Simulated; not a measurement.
# I4Tl2Ag2, r2SCAN with spin-orbit coupling: a self-consistent calculation at fixed positions

Program: an electronic-structure code (development build), plane waves with its own PAW datasets. The cell is strained, with displaced atoms. It was generated, and needn't be a real material.

## Input

Lengths are in Å, energies in eV and positions fractional. Keys for the starting density, mixing and convergence are left out.

```yaml
crystal:
  lattice:
    - [-4.343304, 4.061946, 3.762831]
    - [4.352694, -4.006194, 3.712353]
    - [4.58324, 4.246131, -3.70213]
  atoms:
    - { symbol: I, position: [0.755602, 0.204949, 0.866275] }
    - { symbol: I, position: [0.20112, 0.333503, 0.502796] }
    - { symbol: I, position: [0.306242, 0.7896, 0.103453] }
    - { symbol: I, position: [0.820227, 0.681196, 0.436282] }
    - { symbol: Tl, position: [0.279683, 0.330595, 0.984544] }
    - { symbol: Tl, position: [0.795564, 0.793937, 0.011684] }
    - { symbol: Ag, position: [0.229698, 0.73676, 0.491139] }
    - { symbol: Ag, position: [0.735174, 0.244364, 0.521391] }
kpoints:
  mp_grid: { grid: [3, 3, 3], shift: [0.5, 0.5, 0.0] }
magnetization:
  noncollinear: true
  spin_orbit: true
scf:
  occupations: { method: fermi_dirac }
hamiltonian:
  pseudopotentials: { kind: paw_fr }
  xc: r2scan
basis:
  ecutwfc: 500
```

## Result

- Free energy: -68110.9330 eV per cell, -8513.8666 eV per atom (its zero depends on the PAW datasets)
- Energy extrapolated to zero smearing: -68110.9330 eV per cell
- Valence electrons: 132
- k-points at the start of the run: 14
- Spin: spinor wavefunctions, with every site's spin moment under 0.01 μB

Electrons near each atom are the smooth valence density's integral over a sphere (radii in Å: I 1.40, Tl 1.40, Ag 1.40). The spheres may overlap, only waves up to 11 Å⁻¹ are summed, and the values aren't ionic charges.

| Atom | Electrons |
|---|---|
| I 1 | 15.16 |
| I 2 | 15.11 |
| I 3 | 15.10 |
| I 4 | 15.14 |
| Tl 5 | 11.21 |
| Tl 6 | 11.15 |
| Ag 7 | 17.98 |
| Ag 8 | 17.95 |

Long-wave Fourier components of the smooth valence density, as its integral over the cell times exp(-iG·r), in electrons:

| h k l | d, Å | Re | Im |
|---|---|---|---|
| 0 0 1 | 6.253 | -19.1 | -1.84 |
| 1 -1 0 | 5.915 | -22.1 | 7.21 |
| 0 1 0 | 5.736 | -8.78 | 1.61 |
| 1 0 -1 | 5.726 | 1.74 | 0.04 |
| 1 0 0 | 5.595 | 7.60 | -0.05 |
| 0 1 -1 | 5.514 | -11.9 | 0.57 |
| 1 -1 -1 | 4.463 | 20.3 | 13.3 |
| 1 -1 1 | 4.149 | 7.10 | 2.14 |
| 1 1 -1 | 3.737 | 2.95 | -9.34 |
| 0 1 1 | 3.557 | 36.9 | 4.59 |
| 1 0 -2 | 3.531 | 28.7 | -16.0 |
| 1 0 1 | 3.439 | -22.4 | 0.59 |
| 2 -1 -1 | 3.424 | -34.3 | 12.4 |
| 1 -2 0 | 3.410 | -32.5 | -0.85 |

This state isn't known to be the ground state.
